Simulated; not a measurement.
# Pb2BaAl2, a composed functional: a self-consistent calculation at fixed positions

Program: an electronic-structure code (development build), plane waves with its own PAW datasets. The cell is a known structure type with other elements put in, then strained and with its atoms displaced. It was generated, and needn't be a real material.

## Input

Lengths are in Å, energies in eV and positions fractional. Keys for the starting density, mixing and convergence are left out.

```yaml
crystal:
  lattice:
    - [-0.115314, 4.58503, -0.030247]
    - [4.650075, -0.115314, 0.003038]
    - [2.262497, 2.283473, -7.340563]
  atoms:
    - { symbol: Pb, position: [0.37345, 0.381517, 0.275299] }
    - { symbol: Pb, position: [0.638353, 0.640824, 0.743571] }
    - { symbol: Ba, position: [0.021497, 0.04765, 0.984908] }
    - { symbol: Al, position: [0.779518, 0.26474, 0.510533] }
    - { symbol: Al, position: [0.212219, 0.737978, 0.505658] }
kpoints:
  mp_grid: { grid: [3, 2, 2], shift: [0, 0, 0] }
magnetization:
  spin_polarized: false
scf:
  occupations: { method: fermi_dirac, width: 0.0222 }
hamiltonian:
  pseudopotentials: { kind: paw }
  xc:
    exchange: pbe
    correlation: pbe
    exx: { coeff: 0.174, omega: 0.161 }
basis:
  ecutwfc: 420
```

## Result

The hybrid ran on the mesh above. Its free energy and density were then corrected to a 4×4×3 mesh, by adding the change that a PBE run showed between the two meshes.

- Free energy: -30846.9379 eV per cell, -6169.3876 eV per atom (its zero depends on the PAW datasets)
- Valence electrons: 44
- k-points at the start of the run: 8
- Spin: not polarised

Electrons near each atom are the smooth valence density's integral over a sphere (radii in Å: Pb 1.40, Ba 1.40, Al 1.40). The spheres may overlap, only waves up to 11 Å⁻¹ are summed, and the values aren't ionic charges.

| Atom | Electrons |
|---|---|
| Pb 1 | 12.17 |
| Pb 2 | 12.20 |
| Ba 3 | 7.31 |
| Al 4 | 1.89 |
| Al 5 | 1.91 |

Long-wave Fourier components of the smooth valence density, as its integral over the cell times exp(-iG·r), in electrons:

| h k l | d, Å | Re | Im |
|---|---|---|---|
| 0 0 1 | 7.327 | 0.90 | 1.15 |
| 0 1 0 | 4.429 | -8.93 | -0.70 |
| 0 1 1 | 4.427 | -7.59 | 0.57 |
| 1 0 1 | 4.388 | -8.65 | 1.11 |
| 1 0 0 | 4.356 | -7.66 | -0.24 |
| 0 0 2 | 3.663 | -11.3 | 2.82 |
| 0 1 -1 | 3.368 | 17.2 | -1.72 |
| 0 1 2 | 3.365 | 17.3 | -3.01 |
| 1 0 2 | 3.363 | 17.9 | -1.91 |
| 1 -1 0 | 3.346 | 19.3 | 1.17 |
| 1 0 -1 | 3.319 | 16.9 | -0.64 |
| 1 1 1 | 3.183 | 18.0 | -3.83 |
| 1 -1 1 | 3.056 | 3.22 | 0.91 |
| 1 -1 -1 | 3.032 | 2.69 | 0.16 |

This state isn't known to be the ground state.
